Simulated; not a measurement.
# Zr2Pd6B6, a composed functional: a self-consistent calculation at fixed positions

Program: an electronic-structure code (development build), plane waves with its own PAW datasets. The cell is a slab in vacuum. It was generated, and needn't be a real material.

## Input

Lengths are in Å, energies in eV and positions fractional. Keys for the starting density, mixing and convergence are left out.

```yaml
crystal:
  lattice:
    - [3.491329, 0.0, 0.0]
    - [-0.057857, -6.470804, 0.0]
    - [0.0, 0.0, 22.97527735]
  atoms:
    - { symbol: Zr, position: [0.840932, 0.750353, 0.40431568] }
    - { symbol: Zr, position: [0.909196, 0.246081, 0.42797847] }
    - { symbol: Pd, position: [0.362593, 0.480046, 0.62515834] }
    - { symbol: Pd, position: [0.8756, 0.924713, 0.53543828] }
    - { symbol: Pd, position: [0.935642, 0.576438, 0.53240779] }
    - { symbol: Pd, position: [0.372369, 0.059843, 0.62629617] }
    - { symbol: Pd, position: [0.934923, 0.754433, 0.63003711] }
    - { symbol: Pd, position: [0.382719, 0.239752, 0.52563396] }
    - { symbol: B, position: [0.336167, 0.967335, 0.45912157] }
    - { symbol: B, position: [0.434321, 0.495688, 0.3849124] }
    - { symbol: B, position: [0.271262, 0.009025, 0.36996289] }
    - { symbol: B, position: [0.380989, 0.549062, 0.47977844] }
    - { symbol: B, position: [0.4124, 0.759486, 0.55840649] }
    - { symbol: B, position: [0.877188, 0.256304, 0.58535985] }
kpoints:
  mp_grid: { grid: [5, 3, 1], shift: [0.5, 0.0, 0.0] }
magnetization:
  spin_polarized: false
scf:
  occupations: { method: fermi_dirac }
  lower_state_search: "off"
hamiltonian:
  pseudopotentials: { kind: paw }
  xc: { exchange: b88, correlation: pbe }
efield:
  axis: 3
  dipole_correction: true
basis:
  ecutwfc: 420
```

## Result

- Free energy: -51270.9564 eV per cell, -3662.2112 eV per atom (its zero depends on the PAW datasets)
- Energy extrapolated to zero smearing: -51270.8224 eV per cell
- Valence electrons: 150
- k-points at the start of the run: 8
- Spin: not polarised

Electrons near each atom are the smooth valence density's integral over a sphere (radii in Å: Zr 1.40, Pd 1.40, B 1.15). The spheres may overlap, only waves up to 11 Å⁻¹ are summed, and the values aren't ionic charges.

| Atom | Electrons |
|---|---|
| Zr 1 | 10.14 |
| Zr 2 | 10.06 |
| Pd 3 | 17.49 |
| Pd 4 | 18.01 |
| Pd 5 | 18.14 |
| Pd 6 | 17.41 |
| Pd 7 | 17.70 |
| Pd 8 | 17.77 |
| B 9 | 2.66 |
| B 10 | 2.56 |
| B 11 | 2.45 |
| B 12 | 2.82 |
| B 13 | 3.03 |
| B 14 | 2.66 |

Long-wave Fourier components of the smooth valence density, as its integral over the cell times exp(-iG·r), in electrons:

| h k l | d, Å | Re | Im |
|---|---|---|---|
| 0 0 1 | 22.975 | -126 | 34.2 |
| 0 0 2 | 11.488 | 66.6 | -49.2 |
| 0 0 3 | 7.658 | -6.41 | 39.3 |
| 0 1 0 | 6.471 | 0.94 | 7.96 |
| 0 1 1 | 6.229 | -5.62 | -5.01 |
| 0 1 -1 | 6.229 | 4.24 | -4.10 |
| 0 0 4 | 5.744 | -25.8 | -15.7 |
| 0 1 2 | 5.638 | 7.01 | -2.83 |
| 0 1 -2 | 5.638 | -6.66 | -3.78 |
| 0 1 3 | 4.943 | -4.93 | 10.3 |
| 0 1 -3 | 4.943 | 5.22 | 10.3 |
| 0 0 5 | 4.595 | 22.0 | -2.44 |
| 0 1 4 | 4.296 | 1.62 | -12.6 |
| 0 1 -4 | 4.296 | -1.87 | -11.3 |

This state isn't known to be the ground state.
